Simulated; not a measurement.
# AlZn5, LDA: a self-consistent calculation at fixed positions

Program: an electronic-structure code (development build), plane waves with its own PAW datasets. The cell is a known structure type with other elements put in, at an estimated volume. It was generated, and needn't be a real material.

## Input

Lengths are in Å, energies in eV and positions fractional. Keys for the starting density, mixing and convergence are left out.

```yaml
crystal:
  lattice:
    - [2.537684, 4.395395, 0.0]
    - [-2.537684, 4.395395, 0.0]
    - [0.0, 0.0, 3.987523]
  atoms:
    - { symbol: Al, position: [0.0, 0.0, 0.0] }
    - { symbol: Zn, position: [0.5, 0.5, 0.5] }
    - { symbol: Zn, position: [0.5, 0.0, 0.5] }
    - { symbol: Zn, position: [0.0, 0.5, 0.5] }
    - { symbol: Zn, position: [0.3333, 0.3334, 0.0] }
    - { symbol: Zn, position: [0.6666, 0.6667, 0.0] }
kpoints:
  mp_grid: { grid: [4, 4, 5], shift: [0.0, 0.0, 0.0] }
magnetization:
  spin_polarized: false
scf:
  occupations: { method: fermi_dirac }
  lower_state_search: "off"
hamiltonian:
  pseudopotentials: { kind: paw }
  xc: lda
basis:
  ecutwfc: 420
```

## Result

- Free energy: -16742.9965 eV per cell, -2790.4994 eV per atom (its zero depends on the PAW datasets)
- Energy extrapolated to zero smearing: -16742.9367 eV per cell
- Valence electrons: 63
- k-points at the start of the run: 21
- Spin: not polarised

Electrons near each atom are the smooth valence density's integral over a sphere (radii in Å: Al 1.40, Zn 1.40). The spheres may overlap, only waves up to 11 Å⁻¹ are summed, and the values aren't ionic charges.

| Atom | Electrons |
|---|---|
| Al 1 | 1.83 |
| Zn 2 | 11.70 |
| Zn 3 | 11.70 |
| Zn 4 | 11.70 |
| Zn 5 | 11.68 |
| Zn 6 | 11.68 |

Long-wave Fourier components of the smooth valence density, as its integral over the cell times exp(-iG·r), in electrons:

| h k l | d, Å | Re | Im |
|---|---|---|---|
| 0 1 0 | 4.395 | -18.6 | 0.00 |
| 1 0 0 | 4.395 | -18.6 | 0.00 |
| 1 1 0 | 4.395 | -18.6 | 0.00 |
| 0 0 1 | 3.987 | -8.49 | 0.00 |
| 0 1 1 | 2.953 | 0.43 | 0.00 |
| 0 1 -1 | 2.953 | 0.43 | 0.00 |
| 1 0 1 | 2.953 | 0.43 | 0.00 |
| 1 0 -1 | 2.953 | 0.43 | 0.00 |
| 1 1 1 | 2.953 | 0.43 | 0.00 |
| 1 1 -1 | 2.953 | 0.43 | 0.00 |
| 1 -1 0 | 2.538 | 7.78 | 0.01 |
| 1 2 0 | 2.538 | 7.78 | 0.00 |
| 2 1 0 | 2.538 | 7.78 | 0.00 |
| 0 2 0 | 2.198 | 13.6 | 0.00 |

This state isn't known to be the ground state.
